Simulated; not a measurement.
# Lu4Si3Al2, a composed functional: a self-consistent calculation at fixed positions

Program: an electronic-structure code (development build), plane waves with its own PAW datasets. The cell is a crystal's, with a point defect. It was generated, and needn't be a real material.

## Input

Lengths are in Å, energies in eV and positions fractional. Keys for the starting density, mixing and convergence are left out.

```yaml
crystal:
  lattice:
    - [-4.335598, 2.904034, 5.993176]
    - [4.343231, -2.973081, 2.035648]
    - [4.288116, 2.856634, 1.986792]
  atoms:
    - { symbol: Lu, position: [0.419563, 0.186829, 0.643803] }
    - { symbol: Lu, position: [0.88596, 0.613482, 0.749951] }
    - { symbol: Lu, position: [0.076412, 0.378248, 0.278959] }
    - { symbol: Lu, position: [0.607576, 0.909401, 0.294334] }
    - { symbol: Si, position: [0.251548, 0.958847, 0.325036] }
    - { symbol: Si, position: [0.231438, 0.516068, 0.732486] }
    - { symbol: Si, position: [0.77254, 0.00366, 0.775998] }
    - { symbol: Al, position: [0.00199, 0.961034, 0.023746] }
    - { symbol: Al, position: [0.505651, 0.48558, 0.987965] }
kpoints:
  mp_grid: { grid: [3, 4, 4], shift: [0.0, 0.5, 0.5] }
magnetization:
  spin_polarized: false
scf:
  occupations: { method: fermi_dirac }
  lower_state_search: "off"
hamiltonian:
  pseudopotentials: { kind: paw }
  xc: { exchange: b88, correlation: lyp }
basis:
  ecutwfc: 420
```

## Result

- Free energy: -62025.8637 eV per cell, -6891.7626 eV per atom (its zero depends on the PAW datasets)
- Energy extrapolated to zero smearing: -62025.7678 eV per cell
- Valence electrons: 118
- k-points at the start of the run: 24
- Spin: not polarised

Electrons near each atom are the smooth valence density's integral over a sphere (radii in Å: Lu 1.40, Si 1.40, Al 1.40). The spheres may overlap, only waves up to 11 Å⁻¹ are summed, and the values aren't ionic charges.

| Atom | Electrons |
|---|---|
| Lu 1 | 22.86 |
| Lu 2 | 22.95 |
| Lu 3 | 22.87 |
| Lu 4 | 22.86 |
| Si 5 | 3.45 |
| Si 6 | 3.45 |
| Si 7 | 3.52 |
| Al 8 | 2.22 |
| Al 9 | 2.12 |

Long-wave Fourier components of the smooth valence density, as its integral over the cell times exp(-iG·r), in electrons:

| h k l | d, Å | Re | Im |
|---|---|---|---|
| 1 0 0 | 7.274 | 0.52 | 4.57 |
| 1 -1 0 | 4.872 | -11.8 | 0.05 |
| 0 0 1 | 4.787 | -20.3 | -0.69 |
| 0 1 1 | 4.679 | -9.14 | -2.62 |
| 0 1 0 | 4.603 | -2.89 | -7.71 |
| 1 0 1 | 4.500 | 7.52 | 5.35 |
| 1 -1 -1 | 4.313 | -62.5 | -7.49 |
| 2 -1 0 | 3.655 | -6.00 | 1.96 |
| 1 1 1 | 3.642 | 2.02 | -0.45 |
| 2 0 0 | 3.637 | 24.5 | 0.89 |
| 1 0 -1 | 3.635 | 15.4 | 6.14 |
| 1 1 0 | 3.332 | -65.8 | 9.88 |
| 2 0 1 | 3.280 | -68.1 | -7.53 |
| 2 -1 -1 | 3.168 | 3.49 | -13.4 |

This state isn't known to be the ground state.
